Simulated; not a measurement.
# LiPtGa2, a composed functional: a self-consistent calculation at fixed positions

Program: an electronic-structure code (development build), plane waves with its own PAW datasets. The cell is strained, with displaced atoms. It was generated, and needn't be a real material.

## Input

Lengths are in Å, energies in eV and positions fractional. Keys for the starting density, mixing and convergence are left out.

```yaml
crystal:
  lattice:
    - [-0.043656, 3.125196, 3.119635]
    - [2.962427, 0.088011, 2.987969]
    - [3.042182, 3.073284, 0.008256]
  atoms:
    - { symbol: Li, position: [0.006515, 0.01085, 0.970071] }
    - { symbol: Pt, position: [0.471871, 0.516844, 0.49535] }
    - { symbol: Ga, position: [0.239338, 0.25461, 0.249761] }
    - { symbol: Ga, position: [0.767594, 0.761858, 0.751113] }
kpoints:
  mp_grid: { grid: [3, 4, 3], shift: [0, 0, 0] }
magnetization:
  spin_polarized: false
scf:
  occupations: { method: fermi_dirac, width: 0.0243 }
hamiltonian:
  pseudopotentials: { kind: paw }
  xc:
    exchange: pbe
    correlation: pbe
    exx: [{ coeff: 0.173, omega: 1.189 }, { coeff: 0.05 }]
basis:
  ecutwfc: 420
```

## Result

The hybrid ran on the mesh above. Its free energy and density were then corrected to a 5×5×5 mesh, by adding the change that a PBE run showed between the two meshes.

- Free energy: -20297.1006 eV per cell, -5074.2752 eV per atom (its zero depends on the PAW datasets)
- Valence electrons: 47
- k-points at the start of the run: 19
- Spin: not polarised

Electrons near each atom are the smooth valence density's integral over a sphere (radii in Å: Li 1.40, Pt 1.40, Ga 1.40). The spheres may overlap, only waves up to 11 Å⁻¹ are summed, and the values aren't ionic charges.

| Atom | Electrons |
|---|---|
| Li 1 | 3.09 |
| Pt 2 | 17.25 |
| Ga 3 | 12.22 |
| Ga 4 | 12.22 |

Long-wave Fourier components of the smooth valence density, as its integral over the cell times exp(-iG·r), in electrons:

| h k l | d, Å | Re | Im |
|---|---|---|---|
| 1 0 0 | 3.600 | -8.58 | -2.36 |
| 1 1 1 | 3.531 | -12.6 | -0.92 |
| 0 0 1 | 3.520 | -10.3 | 0.03 |
| 0 1 0 | 3.398 | -9.59 | 1.12 |
| 1 0 1 | 3.053 | -5.56 | 3.00 |
| 1 1 0 | 3.045 | -5.27 | 1.91 |
| 0 1 1 | 3.022 | -5.42 | 0.39 |
| 2 1 1 | 2.208 | 23.2 | 0.66 |
| 1 0 -1 | 2.191 | 23.5 | 0.45 |
| 1 1 2 | 2.162 | 23.1 | 0.17 |
| 1 -1 0 | 2.134 | 22.7 | 2.43 |
| 0 1 -1 | 2.108 | 22.7 | -2.01 |
| 1 2 1 | 2.102 | 22.5 | -1.85 |
| 2 1 0 | 1.879 | -6.63 | -1.34 |

This state isn't known to be the ground state.
